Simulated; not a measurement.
# Gd6Ga10, PBE: a self-consistent calculation at fixed positions

Program: an electronic-structure code (development build), plane waves with its own PAW datasets. The cell is a known structure type with other elements put in, then strained and with its atoms displaced. It was generated, and needn't be a real material.

## Input

Lengths are in Å, energies in eV and positions fractional. Keys for the starting density, mixing and convergence are left out.

```yaml
crystal:
  lattice:
    - [-5.694598, -0.012067, 0.039854]
    - [2.79981, -0.04029, 6.676418]
    - [2.865402, 8.506384, -0.078247]
  atoms:
    - { symbol: Gd, position: [0.008879, 0.016911, 0.995761] }
    - { symbol: Gd, position: [0.234337, 0.533228, 0.479587] }
    - { symbol: Gd, position: [0.633375, 0.531954, 0.175272] }
    - { symbol: Gd, position: [0.981189, 0.53908, 0.837693] }
    - { symbol: Gd, position: [0.389835, 0.040067, 0.679608] }
    - { symbol: Gd, position: [0.694031, 0.03187, 0.348456] }
    - { symbol: Ga, position: [0.403873, 0.866436, 0.998536] }
    - { symbol: Ga, position: [0.668382, 0.416732, 0.479729] }
    - { symbol: Ga, position: [0.888252, 0.299393, 0.14199] }
    - { symbol: Ga, position: [0.341826, 0.259406, 0.845743] }
    - { symbol: Ga, position: [0.74467, 0.8215, 0.631227] }
    - { symbol: Ga, position: [0.032997, 0.806798, 0.371063] }
    - { symbol: Ga, position: [0.186792, 0.694018, 0.194848] }
    - { symbol: Ga, position: [0.479709, 0.685036, 0.836129] }
    - { symbol: Ga, position: [0.867307, 0.13411, 0.653916] }
    - { symbol: Ga, position: [0.230571, 0.154303, 0.310718] }
kpoints:
  mp_grid: { grid: [4, 3, 2], shift: [0.5, 0.5, 0.5] }
magnetization:
  spin_polarized: false
scf:
  occupations: { method: fermi_dirac }
  lower_state_search: "off"
hamiltonian:
  pseudopotentials: { kind: paw }
  xc: pbe
basis:
  ecutwfc: 420
```

## Result

- Free energy: -93783.7256 eV per cell, -5861.4829 eV per atom (its zero depends on the PAW datasets)
- Energy extrapolated to zero smearing: -93781.3351 eV per cell
- Valence electrons: 238
- k-points at the start of the run: 12
- Spin: not polarised

Electrons near each atom are the smooth valence density's integral over a sphere (radii in Å: Gd 1.40, Ga 1.40). The spheres may overlap, only waves up to 11 Å⁻¹ are summed, and the values aren't ionic charges.

| Atom | Electrons |
|---|---|
| Gd 1 | 15.99 |
| Gd 2 | 16.02 |
| Gd 3 | 16.05 |
| Gd 4 | 15.94 |
| Gd 5 | 16.12 |
| Gd 6 | 16.04 |
| Ga 7 | 12.36 |
| Ga 8 | 12.13 |
| Ga 9 | 12.20 |
| Ga 10 | 12.26 |
| Ga 11 | 12.42 |
| Ga 12 | 12.43 |
| Ga 13 | 12.39 |
| Ga 14 | 12.35 |
| Ga 15 | 12.58 |
| Ga 16 | 12.29 |

Long-wave Fourier components of the smooth valence density, as its integral over the cell times exp(-iG·r), in electrons:

| h k l | d, Å | Re | Im |
|---|---|---|---|
| 0 0 1 | 8.500 | -3.53 | -3.98 |
| 0 1 0 | 6.695 | 8.78 | 6.53 |
| 0 1 -1 | 5.295 | -1.83 | -2.70 |
| 0 1 1 | 5.225 | -0.55 | 14.1 |
| 1 0 -1 | 5.044 | 0.73 | 0.59 |
| 1 0 0 | 5.018 | 4.84 | -2.85 |
| 1 -1 0 | 4.987 | -6.39 | 3.49 |
| 1 -1 -1 | 4.982 | 9.32 | -4.35 |
| 0 0 2 | 4.250 | -11.8 | 10.1 |
| 1 0 -2 | 3.876 | -20.5 | -3.01 |
| 1 0 1 | 3.840 | 7.63 | -24.6 |
| 1 -1 1 | 3.840 | -9.32 | 1.63 |
| 1 -1 -2 | 3.834 | -4.85 | 4.64 |
| 0 1 -2 | 3.611 | 2.34 | 10.6 |

This state isn't known to be the ground state.
